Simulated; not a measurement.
# Lu2Zn2Ge2, PBE: a self-consistent calculation at fixed positions

Program: an electronic-structure code (development build), plane waves with its own PAW datasets. The cell is a known structure type with other elements put in, then strained and with its atoms displaced. It was generated, and needn't be a real material.

## Input

Lengths are in Å, energies in eV and positions fractional. Keys for the starting density, mixing and convergence are left out.

```yaml
crystal:
  lattice:
    - [4.354117, 0.110156, 0.168464]
    - [-2.08166, 3.725656, -0.051798]
    - [0.276057, 0.06137, 6.879304]
  atoms:
    - { symbol: Lu, position: [0.02147, 0.007194, 0.26887] }
    - { symbol: Lu, position: [0.00667, 0.033092, 0.723437] }
    - { symbol: Zn, position: [0.261254, 0.6201, 0.04997] }
    - { symbol: Zn, position: [0.630283, 0.291749, 0.547191] }
    - { symbol: Ge, position: [0.304832, 0.631805, 0.429057] }
    - { symbol: Ge, position: [0.673265, 0.330759, 0.959369] }
kpoints:
  mp_grid: { grid: [5, 5, 3], shift: [0.5, 0.5, 0.5] }
magnetization:
  spin_polarized: false
scf:
  occupations: { method: gaussian, width: 0.0667 }
  lower_state_search: "off"
hamiltonian:
  pseudopotentials: { kind: paw }
  xc: pbe
basis:
  ecutwfc: 420
```

## Result

- Free energy: -44694.3058 eV per cell, -7449.0510 eV per atom (its zero depends on the PAW datasets)
- Energy extrapolated to zero smearing: -44694.3023 eV per cell
- Valence electrons: 102
- k-points at the start of the run: 38
- Spin: not polarised

Electrons near each atom are the smooth valence density's integral over a sphere (radii in Å: Lu 1.40, Zn 1.40, Ge 1.40). The spheres may overlap, only waves up to 11 Å⁻¹ are summed, and the values aren't ionic charges.

| Atom | Electrons |
|---|---|
| Lu 1 | 23.08 |
| Lu 2 | 23.01 |
| Zn 3 | 11.52 |
| Zn 4 | 11.51 |
| Ge 5 | 13.22 |
| Ge 6 | 13.02 |

Long-wave Fourier components of the smooth valence density, as its integral over the cell times exp(-iG·r), in electrons:

| h k l | d, Å | Re | Im |
|---|---|---|---|
| 0 0 1 | 6.863 | -5.74 | -2.65 |
| 1 0 0 | 3.846 | 22.8 | -6.61 |
| 0 1 0 | 3.777 | 16.3 | -9.07 |
| 1 -1 0 | 3.685 | 16.1 | 1.30 |
| 1 0 1 | 3.470 | -14.5 | 2.03 |
| 0 0 2 | 3.432 | -4.89 | 1.14 |
| 1 -1 1 | 3.330 | -1.35 | -2.34 |
| 0 1 1 | 3.329 | 5.13 | 1.85 |
| 0 1 -1 | 3.289 | -20.4 | -3.29 |
| 1 0 -1 | 3.251 | 11.3 | 4.54 |
| 1 -1 -1 | 3.169 | -12.6 | -3.57 |
| 1 0 2 | 2.664 | -39.1 | 0.20 |
| 1 -1 2 | 2.589 | -45.2 | -5.01 |
| 0 1 2 | 2.558 | -46.0 | -4.45 |

This state isn't known to be the ground state.
